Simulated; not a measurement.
# Ho2O8V2, a composed functional: a self-consistent calculation at fixed positions

Program: an electronic-structure code (development build), plane waves with its own PAW datasets. The cell matches entry 1527820 of the Crystallography Open Database, at 1.044 times its volume per atom.

## Input

Lengths are in Å, energies in eV and positions fractional. Keys for the starting density, mixing and convergence are left out.

```yaml
crystal:
  lattice:
    - [-3.58061758, 3.58061758, 3.16981018]
    - [3.58061758, -3.58061758, 3.16981018]
    - [3.58061758, 3.58061758, -3.16981018]
  atoms:
    - { symbol: Ho, position: [0.0, 0.0, 0.0] }
    - { symbol: Ho, position: [0.75, 0.25, 0.5] }
    - { symbol: O, position: [0.54, 0.35, 0.19] }
    - { symbol: O, position: [0.1, 0.41, 0.31] }
    - { symbol: O, position: [0.16, 0.35, 0.81] }
    - { symbol: O, position: [0.1, 0.79, 0.69] }
    - { symbol: O, position: [0.21, 0.9, 0.31] }
    - { symbol: O, position: [0.65, 0.46, 0.81] }
    - { symbol: O, position: [0.59, 0.9, 0.69] }
    - { symbol: O, position: [0.65, 0.84, 0.19] }
    - { symbol: V, position: [0.5, 0.5, 0.0] }
    - { symbol: V, position: [0.25, 0.75, 0.5] }
kpoints:
  mp_grid: { grid: [4, 4, 4], shift: [0.0, 0.0, 0.0] }
magnetization:
  spin_polarized: false
scf:
  occupations: { method: fermi_dirac }
  lower_state_search: "off"
hamiltonian:
  pseudopotentials: { kind: paw }
  xc:
    exchange: { pbe: { weight: 1.0, kappa: 1.087, mu: 0.1235 } }
    correlation: pbe
basis:
  ecutwfc: 420
```

## Result

- Free energy: -32645.3542 eV per cell, -2720.4462 eV per atom (its zero depends on the PAW datasets)
- Energy extrapolated to zero smearing: -32644.5803 eV per cell
- Valence electrons: 116
- k-points at the start of the run: 13
- Spin: not polarised

Electrons near each atom are the smooth valence density's integral over a sphere (radii in Å: Ho 1.40, O 0.95, V 1.40). The spheres may overlap, only waves up to 11 Å⁻¹ are summed, and the values aren't ionic charges.

| Atom | Electrons |
|---|---|
| Ho 1 | 18.83 |
| Ho 2 | 18.83 |
| O 3 | 5.75 |
| O 4 | 5.75 |
| O 5 | 5.75 |
| O 6 | 5.75 |
| O 7 | 5.75 |
| O 8 | 5.75 |
| O 9 | 5.75 |
| O 10 | 5.75 |
| V 11 | 15.65 |
| V 12 | 15.65 |

Long-wave Fourier components of the smooth valence density, as its integral over the cell times exp(-iG·r), in electrons:

| h k l | d, Å | Re | Im |
|---|---|---|---|
| 0 1 0 | 4.747 | 3.35 | -3.35 |
| 0 1 -1 | 4.747 | 3.35 | 3.35 |
| 1 0 0 | 4.747 | 3.35 | 3.35 |
| 1 0 -1 | 4.747 | 3.35 | -3.35 |
| 1 -1 1 | 3.581 | 53.4 | 0.00 |
| 1 -1 -1 | 3.581 | 53.4 | 0.00 |
| 2 -1 -1 | 2.859 | -0.72 | -0.72 |
| 0 1 1 | 2.859 | -0.72 | -0.72 |
| 0 1 -2 | 2.859 | -0.72 | 0.72 |
| 1 0 1 | 2.859 | -0.72 | 0.72 |
| 1 0 -2 | 2.859 | -0.72 | -0.72 |
| 1 -2 0 | 2.859 | -0.72 | 0.72 |
| 1 -2 1 | 2.859 | -0.72 | -0.72 |
| 2 -1 0 | 2.859 | -0.72 | 0.72 |

This state isn't known to be the ground state.
